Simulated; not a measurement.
# OCH2, PBE: a self-consistent calculation at fixed positions

Program: an electronic-structure code (development build), plane waves with its own PAW datasets. The system is an isolated atom, molecule or cluster in a periodic box.

## Input

Lengths are in Å, energies in eV and positions fractional. Keys for the starting density, mixing and convergence are left out.

```yaml
crystal:
  lattice:
    - [12.845804, 0.0, 0.0]
    - [0.0, 11.386507, 0.0]
    - [0.0, 0.0, 12.971379]
  atoms:
    - { symbol: O, position: [0.465211996, 0.484784482, 0.425552442] }
    - { symbol: C, position: [0.492106909, 0.502182508, 0.517783236] }
    - { symbol: H, position: [0.570287542, 0.515215518, 0.537195101] }
    - { symbol: H, position: [0.429712458, 0.507164928, 0.574447558] }
kpoints:
  mp_grid: { grid: [1, 1, 1], shift: [0.0, 0.0, 0.0] }
magnetization:
  spin_polarized: false
scf:
  occupations: { method: fermi_dirac }
  lower_state_search: "off"
hamiltonian:
  pseudopotentials: { kind: paw }
  xc: pbe
basis:
  ecutwfc: 420
```

## Result

- Free energy: -848.6923 eV per cell, -212.1731 eV per atom (its zero depends on the PAW datasets)
- Energy extrapolated to zero smearing: -848.6923 eV per cell
- Valence electrons: 12
- k-points at the start of the run: 1
- Spin: not polarised

Electrons near each atom are the smooth valence density's integral over a sphere (radii in Å: O 0.95, C 1.06, H 0.66). The spheres may overlap, only waves up to 11 Å⁻¹ are summed, and the values aren't ionic charges.

| Atom | Electrons |
|---|---|
| O 1 | 5.81 |
| C 2 | 4.89 |
| H 3 | 0.93 |
| H 4 | 0.88 |

Long-wave Fourier components of the smooth valence density, as its integral over the cell times exp(-iG·r), in electrons:

| h k l | d, Å | Re | Im |
|---|---|---|---|
| 0 0 1 | 12.971 | -10.9 | -1.77 |
| 1 0 0 | 12.846 | -11.4 | -1.53 |
| 0 1 0 | 11.386 | -11.6 | -0.41 |
| 1 0 1 | 9.127 | 9.84 | 3.05 |
| 1 0 -1 | 9.127 | 10.8 | -0.40 |
| 0 1 1 | 8.557 | 10.2 | 2.07 |
| 0 1 -1 | 8.557 | 10.8 | -1.37 |
| 1 1 0 | 8.521 | 10.9 | 1.89 |
| 1 -1 0 | 8.521 | 11.2 | 1.08 |
| 1 1 1 | 7.122 | -9.09 | -3.24 |
| 1 1 -1 | 7.122 | -10.6 | -0.01 |
| 1 -1 1 | 7.122 | -9.93 | -2.68 |
| 1 -1 -1 | 7.122 | -10.3 | 0.78 |
| 0 0 2 | 6.486 | 7.97 | 2.87 |

This state isn't known to be the ground state.
